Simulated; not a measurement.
# K8F7O, r2SCAN: a self-consistent calculation at fixed positions

Program: an electronic-structure code (development build), plane waves with its own PAW datasets. The cell is a crystal's, with a point defect. It was generated, and needn't be a real material.

## Input

Lengths are in Å, energies in eV and positions fractional. Keys for the starting density, mixing and convergence are left out.

```yaml
crystal:
  lattice:
    - [0.0, 5.38393127, 5.38393127]
    - [5.38393127, 0.0, 5.38393127]
    - [5.38393127, 5.38393127, 0.0]
  atoms:
    - { symbol: K, position: [0.0, 0.0, 0.0] }
    - { symbol: K, position: [0.0, 0.0, 0.5] }
    - { symbol: K, position: [0.0, 0.5, 0.0] }
    - { symbol: K, position: [0.0, 0.5, 0.5] }
    - { symbol: K, position: [0.5, 0.0, 0.0] }
    - { symbol: K, position: [0.5, 0.0, 0.5] }
    - { symbol: K, position: [0.5, 0.5, 0.0] }
    - { symbol: K, position: [0.5, 0.5, 0.5] }
    - { symbol: F, position: [0.25, 0.25, 0.25] }
    - { symbol: F, position: [0.25, 0.25, 0.75] }
    - { symbol: F, position: [0.25, 0.75, 0.25] }
    - { symbol: F, position: [0.25, 0.75, 0.75] }
    - { symbol: F, position: [0.75, 0.25, 0.25] }
    - { symbol: F, position: [0.75, 0.25, 0.75] }
    - { symbol: F, position: [0.75, 0.75, 0.25] }
    - { symbol: O, position: [0.75, 0.75, 0.75], spin: 1.0 }
kpoints:
  mp_grid: { grid: [3, 3, 3], shift: [0.0, 0.0, 0.0] }
magnetization:
  spin_polarized: true
scf:
  occupations: { method: fermi_dirac }
hamiltonian:
  pseudopotentials: { kind: paw }
  xc: r2scan
basis:
  ecutwfc: 500
```

## Result

- Free energy: -18596.3695 eV per cell, -1162.2731 eV per atom (its zero depends on the PAW datasets)
- Energy extrapolated to zero smearing: -18596.3693 eV per cell
- Valence electrons: 127
- k-points at the start of the run: 14 (the crystal's symmetry wasn't imposed)
- Spin: collinear
- Total spin moment of the cell: about 1.0 μB

Electrons near each atom are the smooth valence density's integral over a sphere (radii in Å: K 1.40, F 0.96, O 0.95). The spheres may overlap, only waves up to 11 Å⁻¹ are summed, and the values aren't ionic charges. The spin moments are the program's own, from other spheres that don't overlap.

| Atom | Electrons | Spin moment, μB |
|---|---|---|
| K 1 | 7.86 | 0.00 |
| K 2 | 7.87 | 0.00 |
| K 3 | 7.86 | 0.01 |
| K 4 | 7.87 | 0.00 |
| K 5 | 7.87 | 0.00 |
| K 6 | 7.86 | 0.01 |
| K 7 | 7.87 | 0.00 |
| K 8 | 7.86 | 0.00 |
| F 9 | 6.71 | 0.00 |
| F 10 | 6.71 | 0.00 |
| F 11 | 6.71 | 0.00 |
| F 12 | 6.71 | 0.00 |
| F 13 | 6.71 | 0.00 |
| F 14 | 6.71 | 0.00 |
| F 15 | 6.71 | 0.00 |
| O 16 | 5.40 | 0.92 |

Long-wave Fourier components of the smooth valence density, as its integral over the cell times exp(-iG·r), in electrons:

| h k l | d, Å | Re | Im |
|---|---|---|---|
| 0 1 0 | 6.217 | 0.00 | -1.06 |
| 1 0 0 | 6.217 | 0.00 | -1.06 |
| 1 1 1 | 6.217 | 0.00 | 1.06 |
| 0 0 1 | 6.217 | 0.00 | -1.06 |
| 0 1 1 | 5.384 | 1.13 | 0.00 |
| 1 0 1 | 5.384 | 0.96 | 0.00 |
| 1 1 0 | 5.384 | 1.13 | 0.00 |
| 0 1 -1 | 3.807 | -1.07 | 0.00 |
| 1 0 -1 | 3.807 | -1.21 | 0.00 |
| 1 1 2 | 3.807 | -1.07 | 0.00 |
| 1 2 1 | 3.807 | -1.21 | 0.00 |
| 1 -1 0 | 3.807 | -1.07 | 0.00 |
| 2 1 1 | 3.807 | -1.07 | 0.00 |
| 0 1 2 | 3.247 | 0.00 | 1.19 |

This state isn't known to be the ground state.
